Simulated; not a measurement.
# Bi4Pt6, a composed functional: a self-consistent calculation at fixed positions

Program: an electronic-structure code (development build), plane waves with its own PAW datasets. The cell is a known structure type with other elements put in, at an estimated volume. It was generated, and needn't be a real material.

## Input

Lengths are in Å, energies in eV and positions fractional. Keys for the starting density, mixing and convergence are left out.

```yaml
crystal:
  lattice:
    - [5.891654, 0.0, 0.0]
    - [0.0, 5.891654, 0.0]
    - [0.0, 0.0, 5.891654]
  atoms:
    - { symbol: Bi, position: [0.75, 0.75, 0.75] }
    - { symbol: Bi, position: [0.75, 0.25, 0.25] }
    - { symbol: Bi, position: [0.25, 0.25, 0.75] }
    - { symbol: Bi, position: [0.25, 0.75, 0.25] }
    - { symbol: Pt, position: [0.0, 0.5, 0.5] }
    - { symbol: Pt, position: [0.0, 0.5, 0.0] }
    - { symbol: Pt, position: [0.5, 0.0, 0.5] }
    - { symbol: Pt, position: [0.0, 0.0, 0.5] }
    - { symbol: Pt, position: [0.5, 0.0, 0.0] }
    - { symbol: Pt, position: [0.5, 0.5, 0.0] }
kpoints:
  mp_grid: { grid: [3, 3, 3], shift: [0.0, 0.0, 0.0] }
magnetization:
  spin_polarized: false
scf:
  occupations: { method: fermi_dirac }
  lower_state_search: "off"
hamiltonian:
  pseudopotentials: { kind: paw }
  xc: { exchange: { rpbe: 0.65, pbe: 0.35 }, correlation: lda }
basis:
  ecutwfc: 420
```

## Result

- Free energy: -125749.6679 eV per cell, -12574.9668 eV per atom (its zero depends on the PAW datasets)
- Energy extrapolated to zero smearing: -125749.5403 eV per cell
- Valence electrons: 168
- k-points at the start of the run: 4
- Spin: not polarised

Electrons near each atom are the smooth valence density's integral over a sphere (radii in Å: Bi 1.40, Pt 1.40). The spheres may overlap, only waves up to 11 Å⁻¹ are summed, and the values aren't ionic charges.

| Atom | Electrons |
|---|---|
| Bi 1 | 13.40 |
| Bi 2 | 13.40 |
| Bi 3 | 13.40 |
| Bi 4 | 13.40 |
| Pt 5 | 17.40 |
| Pt 6 | 17.40 |
| Pt 7 | 17.40 |
| Pt 8 | 17.40 |
| Pt 9 | 17.40 |
| Pt 10 | 17.40 |

Long-wave Fourier components of the smooth valence density, as its integral over the cell times exp(-iG·r), in electrons:

| h k l | d, Å | Re | Im |
|---|---|---|---|
| 0 1 1 | 4.166 | -27.5 | 0.00 |
| 0 1 -1 | 4.166 | -27.5 | 0.00 |
| 1 0 1 | 4.166 | -27.5 | 0.00 |
| 1 0 -1 | 4.166 | -27.5 | 0.00 |
| 1 1 0 | 4.166 | -27.5 | 0.00 |
| 1 -1 0 | 4.166 | -27.5 | 0.00 |
| 1 1 1 | 3.401 | 0.00 | -35.6 |
| 1 1 -1 | 3.401 | 0.00 | 35.6 |
| 1 -1 1 | 3.401 | 0.00 | 35.6 |
| 1 -1 -1 | 3.401 | 0.00 | -35.6 |
| 0 0 2 | 2.946 | 33.5 | 0.00 |
| 0 2 0 | 2.946 | 33.5 | 0.00 |
| 2 0 0 | 2.946 | 33.5 | 0.00 |
| 1 1 2 | 2.405 | -17.1 | 0.00 |

This state isn't known to be the ground state.
